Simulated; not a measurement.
# Pd3CaB2, PBEsol with spin-orbit coupling: a self-consistent calculation at fixed positions

Program: an electronic-structure code (development build), plane waves with its own PAW datasets. The cell is a known structure type with other elements put in, then strained and with its atoms displaced. It was generated, and needn't be a real material.

## Input

Lengths are in Å, energies in eV and positions fractional. Keys for the starting density, mixing and convergence are left out.

```yaml
crystal:
  lattice:
    - [5.812259, -0.083849, 0.078408]
    - [-2.978745, 4.928105, -0.080296]
    - [0.041231, -0.024951, 2.94051]
  atoms:
    - { symbol: Pd, position: [0.5228, 0.960419, 0.853573] }
    - { symbol: Pd, position: [0.503018, 0.482359, 0.00967] }
    - { symbol: Pd, position: [0.000699, 0.548733, 0.049052] }
    - { symbol: Ca, position: [0.022231, 0.032259, 0.484531] }
    - { symbol: B, position: [0.363165, 0.676155, 0.483703] }
    - { symbol: B, position: [0.700917, 0.391113, 0.46921] }
kpoints:
  mp_grid: { grid: [4, 4, 6], shift: [0.5, 0.0, 0.0] }
magnetization:
  noncollinear: true
  spin_orbit: true
scf:
  occupations: { method: cold, width: 0.0714 }
hamiltonian:
  pseudopotentials: { kind: paw_fr }
  xc: pbesol
basis:
  ecutwfc: 420
```

## Result

- Free energy: -22825.7428 eV per cell, -3804.2905 eV per atom (its zero depends on the PAW datasets)
- Energy extrapolated to zero smearing: -22825.7425 eV per cell
- Valence electrons: 70
- k-points at the start of the run: 48
- Spin: spinor wavefunctions, with every site's spin moment under 0.01 μB

Electrons near each atom are the smooth valence density's integral over a sphere (radii in Å: Pd 1.40, Ca 1.40, B 1.15). The spheres may overlap, only waves up to 11 Å⁻¹ are summed, and the values aren't ionic charges.

| Atom | Electrons |
|---|---|
| Pd 1 | 17.76 |
| Pd 2 | 17.74 |
| Pd 3 | 17.71 |
| Ca 4 | 8.56 |
| B 5 | 3.41 |
| B 6 | 3.10 |

Long-wave Fourier components of the smooth valence density, as its integral over the cell times exp(-iG·r), in electrons:

| h k l | d, Å | Re | Im |
|---|---|---|---|
| 1 -1 0 | 5.057 | -7.50 | -0.22 |
| 1 0 0 | 4.930 | -9.51 | 1.76 |
| 0 1 0 | 4.884 | -9.98 | 5.66 |
| 0 0 1 | 2.939 | 21.0 | 3.97 |
| 2 -1 0 | 2.904 | -4.53 | -8.33 |
| 1 -2 0 | 2.876 | -3.26 | 17.8 |
| 1 1 0 | 2.806 | -3.51 | 0.45 |
| 1 -1 1 | 2.578 | -13.1 | -7.68 |
| 1 0 1 | 2.541 | -11.3 | -9.16 |
| 0 1 -1 | 2.537 | -15.4 | -7.06 |
| 2 -2 0 | 2.529 | 28.0 | -3.40 |
| 1 0 -1 | 2.509 | -9.02 | 12.0 |
| 1 -1 -1 | 2.507 | -4.61 | 3.22 |
| 0 1 1 | 2.501 | -17.7 | 14.7 |

This state isn't known to be the ground state.
